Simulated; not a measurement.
# TbRu3Si2, PBE: a self-consistent calculation at fixed positions

Program: an electronic-structure code (development build), plane waves with its own PAW datasets. The cell is a known structure type with other elements put in, then strained and with its atoms displaced. It was generated, and needn't be a real material.

## Input

Lengths are in Å, energies in eV and positions fractional. Keys for the starting density, mixing and convergence are left out.

```yaml
crystal:
  lattice:
    - [6.043279, -0.070699, -0.057896]
    - [-3.082867, 5.126774, 0.091783]
    - [-0.031714, 0.039744, 3.211396]
  atoms:
    - { symbol: Tb, position: [0.025925, 0.016895, 0.012833], spin: 0.0 }
    - { symbol: Ru, position: [0.465246, 0.998294, 0.450877], spin: -1.6 }
    - { symbol: Ru, position: [0.50015, 0.499233, 0.444269], spin: -1.6 }
    - { symbol: Ru, position: [0.033701, 0.538382, 0.507613], spin: 1.6 }
    - { symbol: Si, position: [0.326633, 0.675229, 0.072121] }
    - { symbol: Si, position: [0.702581, 0.332207, 0.911251] }
kpoints:
  mp_grid: { grid: [4, 4, 6], shift: [0.5, 0.0, 0.5] }
magnetization:
  spin_polarized: true
scf:
  occupations: { method: fermi_dirac }
hamiltonian:
  pseudopotentials: { kind: paw }
  xc: pbe
basis:
  ecutwfc: 420
```

## Result

- Free energy: -28852.3384 eV per cell, -4808.7231 eV per atom (its zero depends on the PAW datasets)
- Valence electrons: 75
- Spin: collinear
- Total spin moment of the cell: about -6.0 μB

Electrons near each atom are the smooth valence density's integral over a sphere (radii in Å: Tb 1.40, Ru 1.40, Si 1.40). The spheres may overlap, only waves up to 11 Å⁻¹ are summed, and the values aren't ionic charges. The spin moments are the program's own, from other spheres that don't overlap.

| Atom | Electrons | Spin moment, μB |
|---|---|---|
| Tb 1 | 16.70 | -5.85 |
| Ru 2 | 15.64 | -0.01 |
| Ru 3 | 15.31 | -0.02 |
| Ru 4 | 15.78 | 0.00 |
| Si 5 | 5.12 | 0.00 |
| Si 6 | 4.18 | 0.00 |

Long-wave Fourier components of the smooth valence density, as its integral over the cell times exp(-iG·r), in electrons:

| h k l | d, Å | Re | Im |
|---|---|---|---|
| 1 -1 0 | 5.249 | -0.91 | -3.90 |
| 1 0 0 | 5.143 | -0.03 | -8.09 |
| 0 1 0 | 5.089 | -0.01 | 1.70 |
| 0 0 1 | 3.210 | -15.4 | -7.11 |
| 2 -1 0 | 3.021 | 2.77 | 2.96 |
| 1 -2 0 | 2.988 | 3.61 | 1.23 |
| 1 1 0 | 2.929 | 4.43 | -1.20 |
| 1 -1 -1 | 2.775 | 18.7 | 3.34 |
| 0 1 1 | 2.745 | 19.0 | -4.23 |
| 1 0 -1 | 2.728 | 19.2 | -3.38 |
| 1 0 1 | 2.719 | 16.2 | 7.25 |
| 1 -1 1 | 2.704 | 18.4 | -0.23 |
| 0 1 -1 | 2.686 | 17.5 | -2.19 |
| 2 -2 0 | 2.625 | 34.5 | 2.59 |

This state isn't known to be the ground state. An open f shell has many self-consistent states, and a run often ends in a higher one.
